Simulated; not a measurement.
# BaSm2CoO4, PBE: a self-consistent calculation at fixed positions

Program: an electronic-structure code (development build), plane waves with its own PAW datasets. The cell is a crystal's, with a point defect. It was generated, and needn't be a real material.

## Input

Lengths are in Å, energies in eV and positions fractional. Keys for the starting density, mixing and convergence are left out.

```yaml
crystal:
  lattice:
    - [0.020474, 5.874427, -0.012299]
    - [3.788921, 0.013138, 0.005698]
    - [1.895896, 2.955974, -5.798158]
  atoms:
    - { symbol: Ba, position: [0.020669, 0.969646, 0.029148] }
    - { symbol: Sm, position: [0.685522, 0.223121, 0.587401] }
    - { symbol: Sm, position: [0.280901, 0.834885, 0.362445] }
    - { symbol: Co, position: [0.519872, 0.490465, 0.972599] }
    - { symbol: O, position: [0.121968, 0.370953, 0.267347] }
    - { symbol: O, position: [0.614923, 0.388079, 0.289037] }
    - { symbol: O, position: [0.933814, 0.691969, 0.683769] }
    - { symbol: O, position: [0.409064, 0.703592, 0.717093] }
kpoints:
  mp_grid: { grid: [4, 5, 3], shift: [0.5, 0.5, 0.0] }
magnetization:
  spin_polarized: false
scf:
  occupations: { method: fermi_dirac }
  lower_state_search: "off"
hamiltonian:
  pseudopotentials: { kind: paw }
  xc: pbe
basis:
  ecutwfc: 420
```

## Result

- Free energy: -29833.5718 eV per cell, -3729.1965 eV per atom (its zero depends on the PAW datasets)
- Energy extrapolated to zero smearing: -29832.8178 eV per cell
- Valence electrons: 83
- k-points at the start of the run: 30
- Spin: not polarised

Electrons near each atom are the smooth valence density's integral over a sphere (radii in Å: Ba 1.40, Sm 1.40, Co 1.39, O 0.95). The spheres may overlap, only waves up to 11 Å⁻¹ are summed, and the values aren't ionic charges.

| Atom | Electrons |
|---|---|
| Ba 1 | 7.43 |
| Sm 2 | 13.87 |
| Sm 3 | 13.89 |
| Co 4 | 16.43 |
| O 5 | 5.68 |
| O 6 | 5.61 |
| O 7 | 5.58 |
| O 8 | 5.61 |

Long-wave Fourier components of the smooth valence density, as its integral over the cell times exp(-iG·r), in electrons:

| h k l | d, Å | Re | Im |
|---|---|---|---|
| 0 0 1 | 5.795 | -2.73 | -2.16 |
| 1 0 1 | 5.249 | -18.4 | -6.01 |
| 1 0 0 | 5.231 | -15.7 | -0.69 |
| 0 1 0 | 3.604 | -12.6 | 1.37 |
| 0 1 1 | 3.598 | -14.9 | -0.90 |
| 1 0 2 | 3.234 | 6.06 | 1.06 |
| 1 0 -1 | 3.221 | 6.05 | 2.41 |
| 1 1 1 | 3.194 | -2.21 | -0.61 |
| 1 -1 0 | 3.174 | -1.76 | -8.94 |
| 2 0 1 | 2.937 | 13.8 | 7.03 |
| 0 0 2 | 2.897 | 1.98 | 1.86 |
| 1 1 0 | 2.798 | 28.2 | -1.58 |
| 1 1 2 | 2.797 | 26.4 | 8.05 |
| 1 -1 1 | 2.789 | 25.3 | 3.31 |

This state isn't known to be the ground state.
